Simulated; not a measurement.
# Si2As2Ta2B, r2SCAN: a self-consistent calculation at fixed positions

Program: an electronic-structure code (development build), plane waves with its own PAW datasets. The cell is a crystal's, with a point defect. It was generated, and needn't be a real material.

## Input

Lengths are in Å, energies in eV and positions fractional. Keys for the starting density, mixing and convergence are left out.

```yaml
crystal:
  lattice:
    - [3.622886, -0.181068, 0.067671]
    - [-0.181068, 3.533377, -0.075282]
    - [0.151956, -0.169046, 7.860233]
  atoms:
    - { symbol: Si, position: [0.064311, 0.974638, 0.996272] }
    - { symbol: Si, position: [0.484116, 0.493916, 0.015891] }
    - { symbol: As, position: [0.477735, 0.029555, 0.604061] }
    - { symbol: As, position: [0.992922, 0.451052, 0.376641] }
    - { symbol: Ta, position: [0.495809, 0.005737, 0.255177] }
    - { symbol: Ta, position: [0.992111, 0.488696, 0.737526] }
    - { symbol: B, position: [0.01738, 0.035507, 0.479485] }
kpoints:
  mp_grid: { grid: [5, 5, 3], shift: [0.5, 0.0, 0.5] }
magnetization:
  spin_polarized: false
scf:
  occupations: { method: fermi_dirac, width: 0.0523 }
  lower_state_search: "off"
hamiltonian:
  pseudopotentials: { kind: paw }
  xc: r2scan
basis:
  ecutwfc: 500
```

## Result

- Free energy: -31049.4208 eV per cell, -4435.6315 eV per atom (its zero depends on the PAW datasets)
- Energy extrapolated to zero smearing: -31049.4049 eV per cell
- Valence electrons: 67
- k-points at the start of the run: 38
- Spin: not polarised

Electrons near each atom are the smooth valence density's integral over a sphere (radii in Å: Si 1.40, As 1.40, Ta 1.40, B 1.15). The spheres may overlap, only waves up to 11 Å⁻¹ are summed, and the values aren't ionic charges.

| Atom | Electrons |
|---|---|
| Si 1 | 3.78 |
| Si 2 | 3.81 |
| As 3 | 14.75 |
| As 4 | 15.06 |
| Ta 5 | 11.51 |
| Ta 6 | 11.27 |
| B 7 | 3.67 |

Long-wave Fourier components of the smooth valence density, as its integral over the cell times exp(-iG·r), in electrons:

| h k l | d, Å | Re | Im |
|---|---|---|---|
| 0 0 1 | 7.851 | -18.3 | -1.91 |
| 0 0 2 | 3.926 | -8.02 | -0.18 |
| 1 0 0 | 3.607 | 1.68 | -1.95 |
| 0 1 0 | 3.518 | 2.05 | -6.48 |
| 1 0 1 | 3.322 | -0.59 | 1.03 |
| 0 1 -1 | 3.259 | -1.35 | 5.47 |
| 1 0 -1 | 3.235 | -1.88 | -0.20 |
| 0 1 1 | 3.163 | -3.10 | 3.60 |
| 1 0 2 | 2.703 | -2.64 | 16.7 |
| 0 1 -2 | 2.674 | 2.03 | 15.9 |
| 1 -1 0 | 2.654 | -26.5 | -0.98 |
| 0 0 3 | 2.617 | 11.7 | 1.33 |
| 1 0 -2 | 2.611 | 0.57 | -18.1 |
| 0 1 2 | 2.569 | 4.23 | -15.6 |

This state isn't known to be the ground state.
